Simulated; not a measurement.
# Al2Si2Be2Pd5AsMn, PBE +U: a self-consistent calculation at fixed positions

Program: an electronic-structure code (development build), plane waves with its own PAW datasets. The cell is a stack of two films. It was generated, and needn't be a real material.

## Input

Lengths are in Å, energies in eV and positions fractional. Keys for the starting density, mixing and convergence are left out.

```yaml
crystal:
  lattice:
    - [3.826971, -0.009941, 0.060549]
    - [-0.020422, 7.938368, -0.120835]
    - [0.114192, -0.11093, 6.997884]
  atoms:
    - { symbol: Al, position: [0.543432, 0.217999, 0.008715] }
    - { symbol: Al, position: [0.041547, 0.319927, 0.241513] }
    - { symbol: Si, position: [0.601339, 0.453655, 0.141186] }
    - { symbol: Si, position: [0.097056, 0.033044, 0.144468] }
    - { symbol: Be, position: [0.569105, 0.028384, 0.398715] }
    - { symbol: Be, position: [0.083443, 0.731834, 0.27453] }
    - { symbol: Pd, position: [0.523067, 0.177344, 0.718074] }
    - { symbol: Pd, position: [0.037924, 0.054442, 0.453954] }
    - { symbol: Pd, position: [0.55149, 0.854651, 0.915974] }
    - { symbol: Pd, position: [0.990353, 0.733951, 0.695738] }
    - { symbol: Pd, position: [0.444098, 0.513113, 0.805383] }
    - { symbol: As, position: [0.47548, 0.891366, 0.580301] }
    - { symbol: Mn, position: [0.061098, 0.390492, 0.572794] }
kpoints:
  mp_grid: { grid: [5, 3, 3], shift: [0.5, 0.5, 0.0] }
magnetization:
  spin_polarized: false
scf:
  occupations: { method: cold, width: 0.0771 }
  lower_state_search: "off"
hamiltonian:
  pseudopotentials: { kind: paw }
  xc: pbe
  hubbard:
    projectors: all-electron-ortho-atomic
    sites:
      - { species: Mn, l: d, u: 3.77, j: 0.52 }
      - { species: Pd, l: d, u: 2.8, j: 0.99 }
basis:
  ecutwfc: 420
```

## Result

- Free energy: -46135.6659 eV per cell, -3548.8974 eV per atom (its zero depends on the PAW datasets)
- Energy extrapolated to zero smearing: -46135.6662 eV per cell
- Valence electrons: 138
- k-points at the start of the run: 23
- Spin: not polarised

Electrons near each atom are the smooth valence density's integral over a sphere (radii in Å: Al 1.40, Si 1.40, Be 1.31, Pd 1.40, As 1.40, Mn 1.40). The spheres may overlap, only waves up to 11 Å⁻¹ are summed, and the values aren't ionic charges.

| Atom | Electrons |
|---|---|
| Al 1 | 3.16 |
| Al 2 | 2.75 |
| Si 3 | 3.68 |
| Si 4 | 3.74 |
| Be 5 | 4.20 |
| Be 6 | 1.13 |
| Pd 7 | 17.65 |
| Pd 8 | 18.13 |
| Pd 9 | 17.39 |
| Pd 10 | 17.55 |
| Pd 11 | 17.38 |
| As 12 | 14.95 |
| Mn 13 | 14.27 |

Eigenvalues of the Hubbard occupation matrices (for one spin):

- Pd 7 4d: 0.92 0.95 0.96 0.97 0.98
- Pd 8 4d: 0.92 0.94 0.95 0.96 0.97
- Pd 9 4d: 0.91 0.92 0.95 0.97 0.98
- Pd 10 4d: 0.89 0.94 0.96 0.96 0.98
- Pd 11 4d: 0.89 0.95 0.96 0.96 0.97
- Mn 13 3d: 0.08 0.11 0.85 0.92 0.95

Long-wave Fourier components of the smooth valence density, as its integral over the cell times exp(-iG·r), in electrons:

| h k l | d, Å | Re | Im |
|---|---|---|---|
| 0 1 0 | 7.935 | 16.0 | 5.69 |
| 0 0 1 | 6.993 | -24.3 | 53.9 |
| 0 1 -1 | 5.329 | -0.63 | 19.6 |
| 0 1 1 | 5.168 | -23.9 | 3.03 |
| 0 2 0 | 3.968 | 5.14 | 12.0 |
| 1 0 0 | 3.825 | -13.0 | -6.86 |
| 0 2 -1 | 3.498 | -2.21 | 13.3 |
| 0 0 2 | 3.496 | -3.04 | -6.86 |
| 1 -1 0 | 3.452 | -1.71 | 8.72 |
| 1 1 0 | 3.440 | -9.99 | 2.29 |
| 0 2 1 | 3.406 | -9.45 | -9.72 |
| 1 0 1 | 3.402 | -27.2 | -13.3 |
| 1 0 -1 | 3.312 | -28.8 | 31.5 |
| 0 1 -2 | 3.237 | 22.8 | -3.95 |

This state isn't known to be the ground state.
